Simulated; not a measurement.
# Cr2Na4F8, r2SCAN: a self-consistent calculation at fixed positions

Program: an electronic-structure code (development build), plane waves with its own PAW datasets. The cell is disordered. It was generated, and needn't be a real material.

## Input

Lengths are in Å, energies in eV and positions fractional. Keys for the starting density, mixing and convergence are left out.

```yaml
crystal:
  lattice:
    - [5.767498, -0.199666, 0.524508]
    - [-0.042265, 7.103581, 0.182897]
    - [-0.717104, -0.048018, 4.728599]
  atoms:
    - { symbol: Cr, position: [0.022084, 0.594097, 0.127177] }
    - { symbol: Cr, position: [0.801062, 0.361657, 0.706113] }
    - { symbol: Na, position: [0.650964, 0.031748, 0.130533] }
    - { symbol: Na, position: [0.909534, 0.852697, 0.657001] }
    - { symbol: Na, position: [0.397037, 0.740225, 0.514187] }
    - { symbol: Na, position: [0.239794, 0.174999, 0.448364] }
    - { symbol: F, position: [0.340598, 0.756528, 0.009609] }
    - { symbol: F, position: [0.437524, 0.435611, 0.776714] }
    - { symbol: F, position: [0.16109, 0.472292, 0.648469] }
    - { symbol: F, position: [0.26691, 0.97809, 0.915507] }
    - { symbol: F, position: [0.384724, 0.483345, 0.148713] }
    - { symbol: F, position: [0.3534, 0.231181, 0.933788] }
    - { symbol: F, position: [0.698308, 0.555319, 0.352233] }
    - { symbol: F, position: [0.930573, 0.288806, 0.141745] }
kpoints:
  mp_grid: { grid: [3, 3, 4], shift: [0.0, 0.0, 0.5] }
magnetization:
  spin_polarized: false
scf:
  occupations: { method: cold, width: 0.1033 }
  lower_state_search: "off"
hamiltonian:
  pseudopotentials: { kind: paw }
  xc: r2scan
basis:
  ecutwfc: 500
```

## Result

- Free energy: -19184.2686 eV per cell, -1370.3049 eV per atom (its zero depends on the PAW datasets)
- Energy extrapolated to zero smearing: -19184.2721 eV per cell
- Valence electrons: 120
- k-points at the start of the run: 18
- Spin: not polarised

Electrons near each atom are the smooth valence density's integral over a sphere (radii in Å: Cr 1.40, Na 1.40, F 0.96). The spheres may overlap, only waves up to 11 Å⁻¹ are summed, and the values aren't ionic charges.

| Atom | Electrons |
|---|---|
| Cr 1 | 12.77 |
| Cr 2 | 12.74 |
| Na 3 | 8.26 |
| Na 4 | 8.29 |
| Na 5 | 8.29 |
| Na 6 | 8.23 |
| F 7 | 6.69 |
| F 8 | 6.69 |
| F 9 | 6.71 |
| F 10 | 6.66 |
| F 11 | 6.68 |
| F 12 | 6.64 |
| F 13 | 6.67 |
| F 14 | 6.69 |

Long-wave Fourier components of the smooth valence density, as its integral over the cell times exp(-iG·r), in electrons:

| h k l | d, Å | Re | Im |
|---|---|---|---|
| 0 1 0 | 7.100 | -22.4 | -4.59 |
| 1 0 0 | 5.780 | 0.29 | -12.9 |
| 0 0 1 | 4.774 | 10.2 | 3.41 |
| 1 -1 0 | 4.567 | -9.59 | -1.24 |
| 1 1 0 | 4.403 | -1.08 | -2.59 |
| 0 1 1 | 3.988 | 8.93 | -1.93 |
| 0 1 -1 | 3.936 | -2.42 | -3.55 |
| 1 0 -1 | 3.792 | -5.30 | -6.51 |
| 1 0 1 | 3.579 | 0.20 | -6.94 |
| 0 2 0 | 3.550 | 4.28 | 5.00 |
| 1 -1 -1 | 3.396 | -22.5 | -7.45 |
| 1 1 -1 | 3.297 | -0.94 | 1.00 |
| 1 -1 1 | 3.212 | -7.05 | 3.40 |
| 1 1 1 | 3.180 | -1.66 | 20.0 |

This state isn't known to be the ground state.
